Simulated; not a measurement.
# Ba2O6YSb, r2SCAN: a self-consistent calculation at fixed positions

Program: an electronic-structure code (development build), plane waves with its own PAW datasets. The cell is a known structure type with other elements put in, at an estimated volume. It was generated, and needn't be a real material.

## Input

Lengths are in Å, energies in eV and positions fractional. Keys for the starting density, mixing and convergence are left out.

```yaml
crystal:
  lattice:
    - [0.0, 4.224666, 4.224666]
    - [4.224666, 0.0, 4.224666]
    - [4.224666, 4.224666, 0.0]
  atoms:
    - { symbol: Ba, position: [0.25, 0.25, 0.25] }
    - { symbol: Ba, position: [0.75, 0.75, 0.75] }
    - { symbol: O, position: [0.765, 0.235, 0.235] }
    - { symbol: O, position: [0.235, 0.765, 0.235] }
    - { symbol: O, position: [0.235, 0.765, 0.765] }
    - { symbol: O, position: [0.765, 0.235, 0.765] }
    - { symbol: O, position: [0.235, 0.235, 0.765] }
    - { symbol: O, position: [0.765, 0.765, 0.235] }
    - { symbol: "Y", position: [0.5, 0.5, 0.5] }
    - { symbol: Sb, position: [0.0, 0.0, 0.0] }
kpoints:
  mp_grid: { grid: [4, 4, 4], shift: [0.0, 0.0, 0.0] }
magnetization:
  spin_polarized: false
scf:
  occupations: { method: fermi_dirac }
  lower_state_search: "off"
hamiltonian:
  pseudopotentials: { kind: paw }
  xc: r2scan
basis:
  ecutwfc: 500
```

## Result

- Free energy: -25713.2095 eV per cell, -2571.3210 eV per atom (its zero depends on the PAW datasets)
- Energy extrapolated to zero smearing: -25713.2095 eV per cell
- Valence electrons: 82
- k-points at the start of the run: 8
- Spin: not polarised

Electrons near each atom are the smooth valence density's integral over a sphere (radii in Å: Ba 1.40, O 0.95, Y 1.40, Sb 1.40). The spheres may overlap, only waves up to 11 Å⁻¹ are summed, and the values aren't ionic charges.

| Atom | Electrons |
|---|---|
| Ba 1 | 7.35 |
| Ba 2 | 7.35 |
| O 3 | 5.76 |
| O 4 | 5.76 |
| O 5 | 5.76 |
| O 6 | 5.76 |
| O 7 | 5.76 |
| O 8 | 5.76 |
| Y 9 | 9.10 |
| Sb 10 | 13.96 |

Long-wave Fourier components of the smooth valence density, as its integral over the cell times exp(-iG·r), in electrons:

| h k l | d, Å | Re | Im |
|---|---|---|---|
| 0 0 1 | 4.878 | 6.89 | 0.00 |
| 0 1 0 | 4.878 | 6.89 | 0.00 |
| 1 0 0 | 4.878 | 6.89 | 0.00 |
| 1 1 1 | 4.878 | 6.89 | 0.00 |
| 0 1 1 | 4.225 | 17.8 | 0.00 |
| 1 0 1 | 4.225 | 17.8 | 0.00 |
| 1 1 0 | 4.225 | 17.8 | 0.00 |
| 0 1 -1 | 2.987 | 11.8 | 0.00 |
| 1 0 -1 | 2.987 | 11.8 | 0.00 |
| 1 1 2 | 2.987 | 11.8 | 0.00 |
| 1 -1 0 | 2.987 | 11.8 | 0.00 |
| 1 2 1 | 2.987 | 11.8 | 0.00 |
| 2 1 1 | 2.987 | 11.8 | 0.00 |
| 0 1 2 | 2.548 | 2.56 | 0.00 |

This state isn't known to be the ground state.
